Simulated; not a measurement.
# SrGeO3, PBE: a self-consistent calculation at fixed positions

Program: an electronic-structure code (development build), plane waves with its own PAW datasets. The cell is strained, with displaced atoms. It was generated, and needn't be a real material.

## Input

Lengths are in Å, energies in eV and positions fractional. Keys for the starting density, mixing and convergence are left out.

```yaml
crystal:
  lattice:
    - [3.787145, -0.00187, 0.008446]
    - [-0.00187, 3.792571, 0.00226]
    - [0.008446, 0.00226, 3.765215]
  atoms:
    - { symbol: Sr, position: [0.027802, 0.055872, 0.959819] }
    - { symbol: Ge, position: [0.472097, 0.468639, 0.544926] }
    - { symbol: O, position: [0.016895, 0.49793, 0.472724] }
    - { symbol: O, position: [0.597455, 0.017978, 0.484419] }
    - { symbol: O, position: [0.465509, 0.544367, 0.069737] }
kpoints:
  mp_grid: { grid: [5, 5, 5], shift: [0.5, 0.0, 0.5] }
magnetization:
  spin_polarized: false
scf:
  occupations: { method: fermi_dirac }
  lower_state_search: "off"
hamiltonian:
  pseudopotentials: { kind: paw }
  xc: pbe
basis:
  ecutwfc: 420
```

## Result

- Free energy: -9542.9231 eV per cell, -1908.5846 eV per atom (its zero depends on the PAW datasets)
- Energy extrapolated to zero smearing: -9542.9231 eV per cell
- Valence electrons: 42
- k-points at the start of the run: 63
- Spin: not polarised

Electrons near each atom are the smooth valence density's integral over a sphere (radii in Å: Sr 1.40, Ge 1.40, O 0.95). The spheres may overlap, only waves up to 11 Å⁻¹ are summed, and the values aren't ionic charges.

| Atom | Electrons |
|---|---|
| Sr 1 | 8.25 |
| Ge 2 | 14.66 |
| O 3 | 5.83 |
| O 4 | 5.78 |
| O 5 | 5.80 |

Long-wave Fourier components of the smooth valence density, as the integral over the cell of the density times exp(-iG·r), in electrons:

| h k l | d, Å | Re | Im |
|---|---|---|---|
| 0 1 0 | 3.793 | -9.73 | -3.39 |
| 1 0 0 | 3.787 | -8.64 | -1.61 |
| 0 0 1 | 3.765 | -9.86 | 0.92 |
| 1 -1 0 | 2.681 | 8.69 | 5.02 |
| 1 1 0 | 2.679 | 8.63 | 4.19 |
| 1 0 1 | 2.676 | 8.18 | -2.04 |
| 0 1 1 | 2.674 | 9.62 | 2.45 |
| 0 1 -1 | 2.670 | 7.06 | 1.44 |
| 1 0 -1 | 2.664 | 7.42 | -1.81 |
| 1 1 1 | 2.187 | 4.12 | -4.90 |
| 1 -1 1 | 2.186 | 5.12 | 2.57 |
| 1 -1 -1 | 2.182 | 3.43 | -2.40 |
| 1 1 -1 | 2.178 | 4.59 | -8.92 |
| 0 2 0 | 1.896 | 15.9 | -0.59 |

This state isn't known to be the ground state.
